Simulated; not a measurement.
# Li4C4N4, r2SCAN: a self-consistent calculation at fixed positions

Program: an electronic-structure code (development build), plane waves with its own PAW datasets. The cell is a slab in vacuum. It was generated, and needn't be a real material.

## Input

Lengths are in Å, energies in eV and positions fractional. Keys for the starting density, mixing and convergence are left out.

```yaml
crystal:
  lattice:
    - [6.702998, 0.0, 0.0]
    - [-0.06062, -3.950658, 0.0]
    - [0.0, 0.0, 16.379168]
  atoms:
    - { symbol: Li, position: [0.451512, 0.288223, 0.200213] }
    - { symbol: Li, position: [0.490118, 0.818132, 0.33397] }
    - { symbol: Li, position: [0.965919, 0.769202, 0.067011] }
    - { symbol: Li, position: [0.978513, 0.341941, 0.466521] }
    - { symbol: C, position: [0.246428, 0.261427, 0.102739] }
    - { symbol: C, position: [0.690303, 0.830903, 0.433826] }
    - { symbol: C, position: [0.746321, 0.783768, 0.166248] }
    - { symbol: C, position: [0.194745, 0.324649, 0.36791] }
    - { symbol: "N", position: [0.13249, 0.268909, 0.049863] }
    - { symbol: "N", position: [0.807341, 0.839976, 0.482363] }
    - { symbol: "N", position: [0.614948, 0.795753, 0.215068] }
    - { symbol: "N", position: [0.324874, 0.323634, 0.316484] }
kpoints:
  mp_grid: { grid: [3, 5, 1], shift: [0.5, 0.5, 0.0] }
magnetization:
  spin_polarized: false
scf:
  occupations: { method: gaussian, width: 0.0786 }
  lower_state_search: "off"
hamiltonian:
  pseudopotentials: { kind: paw }
  xc: r2scan
basis:
  ecutwfc: 500
```

## Result

- Free energy: -3368.9717 eV per cell, -280.7476 eV per atom (its zero depends on the PAW datasets)
- Energy extrapolated to zero smearing: -3368.9717 eV per cell
- Valence electrons: 48
- k-points at the start of the run: 8
- Spin: not polarised

Electrons near each atom are the smooth valence density's integral over a sphere (radii in Å: Li 1.40, C 1.06, N 1.02). The spheres may overlap, only waves up to 11 Å⁻¹ are summed, and the values aren't ionic charges.

| Atom | Electrons |
|---|---|
| Li 1 | 2.88 |
| Li 2 | 2.84 |
| Li 3 | 2.54 |
| Li 4 | 2.54 |
| C 5 | 4.57 |
| C 6 | 4.73 |
| C 7 | 4.40 |
| C 8 | 4.32 |
| N 9 | 5.36 |
| N 10 | 5.45 |
| N 11 | 5.31 |
| N 12 | 5.25 |

Long-wave Fourier components of the smooth valence density, as the integral over the cell of the density times exp(-iG·r), in electrons:

| h k l | d, Å | Re | Im |
|---|---|---|---|
| 0 0 1 | 16.379 | -3.03 | -28.8 |
| 0 0 2 | 8.190 | 3.04 | -0.72 |
| 1 0 0 | 6.702 | -1.01 | -0.25 |
| 1 0 1 | 6.203 | 0.08 | -0.58 |
| 1 0 -1 | 6.203 | 4.34 | -13.9 |
| 0 0 3 | 5.460 | -3.83 | -10.9 |
| 1 0 2 | 5.187 | 15.7 | -0.29 |
| 1 0 -2 | 5.187 | 12.1 | 5.17 |
| 1 0 3 | 4.233 | -3.05 | -25.3 |
| 1 0 -3 | 4.233 | 3.07 | -5.58 |
| 0 0 4 | 4.095 | 0.57 | 0.13 |
| 0 1 0 | 3.951 | 1.11 | -0.26 |
| 0 1 1 | 3.841 | -1.59 | -4.26 |
| 0 1 -1 | 3.841 | -0.85 | -4.82 |

This state isn't known to be the ground state.
